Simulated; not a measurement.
# Cu2Ti4S8, PBE: a self-consistent calculation at fixed positions

Program: an electronic-structure code (development build), plane waves with its own PAW datasets. The cell is a slab in vacuum. It was generated, and needn't be a real material.

## Input

Lengths are in Å, energies in eV and positions fractional. Keys for the starting density, mixing and convergence are left out.

```yaml
crystal:
  lattice:
    - [7.560703, 0.0, 0.0]
    - [4.09085, -6.191134, 0.0]
    - [0.0, 0.0, 20.94714307]
  atoms:
    - { symbol: Cu, position: [0.302035, 0.283323, 0.50395085] }
    - { symbol: Cu, position: [0.982366, 0.942613, 0.43901214] }
    - { symbol: Ti, position: [0.841521, 0.779797, 0.60570888] }
    - { symbol: Ti, position: [0.650242, 0.62552, 0.46891616] }
    - { symbol: Ti, position: [0.327499, 0.766907, 0.60313878] }
    - { symbol: Ti, position: [0.824159, 0.266801, 0.60748555] }
    - { symbol: S, position: [0.505395, 0.442482, 0.54713108] }
    - { symbol: S, position: [0.976207, 0.943954, 0.54412892] }
    - { symbol: S, position: [0.975511, 0.441494, 0.53596512] }
    - { symbol: S, position: [0.778696, 0.317685, 0.39759032] }
    - { symbol: S, position: [0.307777, 0.292469, 0.39251445] }
    - { symbol: S, position: [0.765329, 0.797279, 0.40499405] }
    - { symbol: S, position: [0.489316, 0.959174, 0.54329023] }
    - { symbol: S, position: [0.328763, 0.791412, 0.40424431] }
kpoints:
  mp_grid: { grid: [3, 3, 1], shift: [0.0, 0.5, 0.0] }
magnetization:
  spin_polarized: false
scf:
  occupations: { method: fermi_dirac }
hamiltonian:
  pseudopotentials: { kind: paw }
  xc: pbe
basis:
  ecutwfc: 420
```

## Result

- Free energy: -30465.7382 eV per cell, -2176.1242 eV per atom (its zero depends on the PAW datasets)
- Energy extrapolated to zero smearing: -30465.3467 eV per cell
- Valence electrons: 134
- k-points at the start of the run: 5
- Spin: not polarised

Electrons near each atom are the smooth valence density's integral over a sphere (radii in Å: Cu 1.40, Ti 1.40, S 1.32). The spheres may overlap, only waves up to 11 Å⁻¹ are summed, and the values aren't ionic charges.

| Atom | Electrons |
|---|---|
| Cu 1 | 18.74 |
| Cu 2 | 18.47 |
| Ti 3 | 10.62 |
| Ti 4 | 10.93 |
| Ti 5 | 10.66 |
| Ti 6 | 10.70 |
| S 7 | 5.39 |
| S 8 | 5.49 |
| S 9 | 5.40 |
| S 10 | 5.05 |
| S 11 | 4.88 |
| S 12 | 5.11 |
| S 13 | 5.37 |
| S 14 | 5.09 |

Long-wave Fourier components of the smooth valence density, as its integral over the cell times exp(-iG·r), in electrons:

| h k l | d, Å | Re | Im |
|---|---|---|---|
| 0 0 1 | 20.947 | -118 | 5.01 |
| 0 0 2 | 10.474 | 76.8 | -6.66 |
| 0 0 3 | 6.982 | -29.2 | 3.71 |
| 1 1 0 | 6.596 | 7.91 | 0.98 |
| 1 0 0 | 6.308 | 8.30 | 4.59 |
| 1 1 1 | 6.291 | -2.31 | -0.64 |
| 1 1 -1 | 6.291 | -7.25 | -2.80 |
| 0 1 0 | 6.191 | 7.02 | 6.09 |
| 1 0 1 | 6.040 | -9.36 | -2.88 |
| 1 0 -1 | 6.040 | -3.75 | -1.28 |
| 0 1 1 | 5.937 | -7.82 | -6.68 |
| 0 1 -1 | 5.937 | -3.70 | -0.75 |
| 1 1 2 | 5.581 | -7.07 | 3.64 |
| 1 1 -2 | 5.581 | 0.40 | 3.29 |

This state isn't known to be the ground state.
